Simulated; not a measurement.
# RbBa, r2SCAN: a self-consistent calculation at fixed positions

Program: an electronic-structure code (development build), plane waves with its own PAW datasets. The cell is a known structure type with other elements put in, at an estimated volume. It was generated, and needn't be a real material.

## Input

Lengths are in Å, energies in eV and positions fractional. Keys for the starting density, mixing and convergence are left out.

```yaml
crystal:
  lattice:
    - [0.0, 3.559704, 3.559704]
    - [3.559704, 0.0, 3.559704]
    - [3.559704, 3.559704, 0.0]
  atoms:
    - { symbol: Rb, position: [0.0, 0.0, 0.0] }
    - { symbol: Ba, position: [0.5, 0.5, 0.5] }
kpoints:
  mp_grid: { grid: [5, 5, 5], shift: [0.0, 0.0, 0.0] }
magnetization:
  spin_polarized: false
scf:
  occupations: { method: fermi_dirac }
  lower_state_search: "off"
hamiltonian:
  pseudopotentials: { kind: paw }
  xc: r2scan
basis:
  ecutwfc: 500
```

## Result

- Free energy: -9241.1918 eV per cell, -4620.5959 eV per atom (its zero depends on the PAW datasets)
- Energy extrapolated to zero smearing: -9241.1491 eV per cell
- Valence electrons: 19
- k-points at the start of the run: 10
- Spin: not polarised

Electrons near each atom are the smooth valence density's integral over a sphere (radii in Å: Rb 1.40, Ba 1.40). The spheres may overlap, only waves up to 11 Å⁻¹ are summed, and the values aren't ionic charges.

| Atom | Electrons |
|---|---|
| Rb 1 | 7.53 |
| Ba 2 | 7.39 |

Long-wave Fourier components of the smooth valence density, as its integral over the cell times exp(-iG·r), in electrons:

| h k l | d, Å | Re | Im |
|---|---|---|---|
| 0 0 1 | 4.110 | 0.35 | 0.00 |
| 0 1 0 | 4.110 | 0.35 | 0.00 |
| 1 0 0 | 4.110 | 0.35 | 0.00 |
| 1 1 1 | 4.110 | 0.35 | 0.00 |
| 0 1 1 | 3.560 | 9.18 | 0.00 |
| 1 0 1 | 3.560 | 9.18 | 0.00 |
| 1 1 0 | 3.560 | 9.18 | 0.00 |
| 0 1 -1 | 2.517 | 5.59 | 0.00 |
| 1 0 -1 | 2.517 | 5.59 | 0.00 |
| 1 1 2 | 2.517 | 5.59 | 0.00 |
| 1 2 1 | 2.517 | 5.59 | 0.00 |
| 1 -1 0 | 2.517 | 5.59 | 0.00 |
| 2 1 1 | 2.517 | 5.59 | 0.00 |
| 0 1 2 | 2.147 | 0.91 | 0.00 |

This state isn't known to be the ground state.
